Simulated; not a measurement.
# Tm6Ge6Co4, PBE: a self-consistent calculation at fixed positions

Program: an electronic-structure code (development build), plane waves with its own PAW datasets. The cell is a known structure type with other elements put in, then strained and with its atoms displaced. It was generated, and needn't be a real material.

## Input

Lengths are in Å, energies in eV and positions fractional. Keys for the starting density, mixing and convergence are left out.

```yaml
crystal:
  lattice:
    - [4.301655, 0.03625, -0.078947]
    - [2.106693, -5.091006, 0.097018]
    - [0.256373, 0.36406, -13.062969]
  atoms:
    - { symbol: Tm, position: [0.130124, 0.720516, 0.747481] }
    - { symbol: Tm, position: [0.853639, 0.273602, 0.247089] }
    - { symbol: Ge, position: [0.855615, 0.294561, 0.755119] }
    - { symbol: Ge, position: [0.158268, 0.682883, 0.250519] }
    - { symbol: Ge, position: [0.126575, 0.738909, 0.957144] }
    - { symbol: Ge, position: [0.899061, 0.234419, 0.454888] }
    - { symbol: Ge, position: [0.885499, 0.220634, 0.043128] }
    - { symbol: Ge, position: [0.140148, 0.741186, 0.536984] }
    - { symbol: Tm, position: [0.407155, 0.156767, 0.882335] }
    - { symbol: Tm, position: [0.581204, 0.846057, 0.385513] }
    - { symbol: Tm, position: [0.593674, 0.807129, 0.110212] }
    - { symbol: Tm, position: [0.429542, 0.159845, 0.606304] }
    - { symbol: Co, position: [0.707539, 0.592583, 0.908719] }
    - { symbol: Co, position: [0.291564, 0.410535, 0.401265] }
    - { symbol: Co, position: [0.283953, 0.432191, 0.101362] }
    - { symbol: Co, position: [0.71891, 0.585039, 0.591171] }
kpoints:
  mp_grid: { grid: [5, 4, 2], shift: [0.5, 0.5, 0.0] }
magnetization:
  spin_polarized: false
scf:
  occupations: { method: fermi_dirac }
  lower_state_search: "off"
hamiltonian:
  pseudopotentials: { kind: paw }
  xc: pbe
basis:
  ecutwfc: 420
```

## Result

- Free energy: -123750.8719 eV per cell, -7734.4295 eV per atom (its zero depends on the PAW datasets)
- Energy extrapolated to zero smearing: -123749.7142 eV per cell
- Valence electrons: 290
- k-points at the start of the run: 20
- Spin: not polarised

Electrons near each atom are the smooth valence density's integral over a sphere (radii in Å: Tm 1.40, Ge 1.40, Co 1.39). The spheres may overlap, only waves up to 11 Å⁻¹ are summed, and the values aren't ionic charges.

| Atom | Electrons |
|---|---|
| Tm 1 | 21.00 |
| Tm 2 | 21.04 |
| Ge 3 | 13.15 |
| Ge 4 | 13.31 |
| Ge 5 | 13.27 |
| Ge 6 | 13.23 |
| Ge 7 | 13.19 |
| Ge 8 | 13.27 |
| Tm 9 | 20.97 |
| Tm 10 | 21.01 |
| Tm 11 | 21.01 |
| Tm 12 | 21.00 |
| Co 13 | 16.86 |
| Co 14 | 16.83 |
| Co 15 | 16.88 |
| Co 16 | 16.75 |

Long-wave Fourier components of the smooth valence density, as its integral over the cell times exp(-iG·r), in electrons:

| h k l | d, Å | Re | Im |
|---|---|---|---|
| 0 0 1 | 13.042 | -0.44 | -2.32 |
| 0 0 2 | 6.521 | 13.0 | 1.09 |
| 0 1 0 | 5.103 | -26.0 | 2.85 |
| 0 1 -1 | 4.842 | -0.83 | 0.46 |
| 0 1 1 | 4.667 | -4.95 | 7.16 |
| 0 0 3 | 4.347 | -4.55 | -0.17 |
| 0 1 -2 | 4.128 | 0.09 | -1.62 |
| 1 0 0 | 3.984 | -6.98 | -0.77 |
| 1 1 0 | 3.940 | -11.6 | 1.37 |
| 0 1 2 | 3.917 | 6.40 | 8.72 |
| 1 0 1 | 3.871 | 11.6 | 3.06 |
| 1 1 1 | 3.786 | -6.34 | -6.47 |
| 1 1 -1 | 3.758 | 11.4 | 0.13 |
| 1 0 -1 | 3.752 | -7.48 | 0.57 |

This state isn't known to be the ground state.
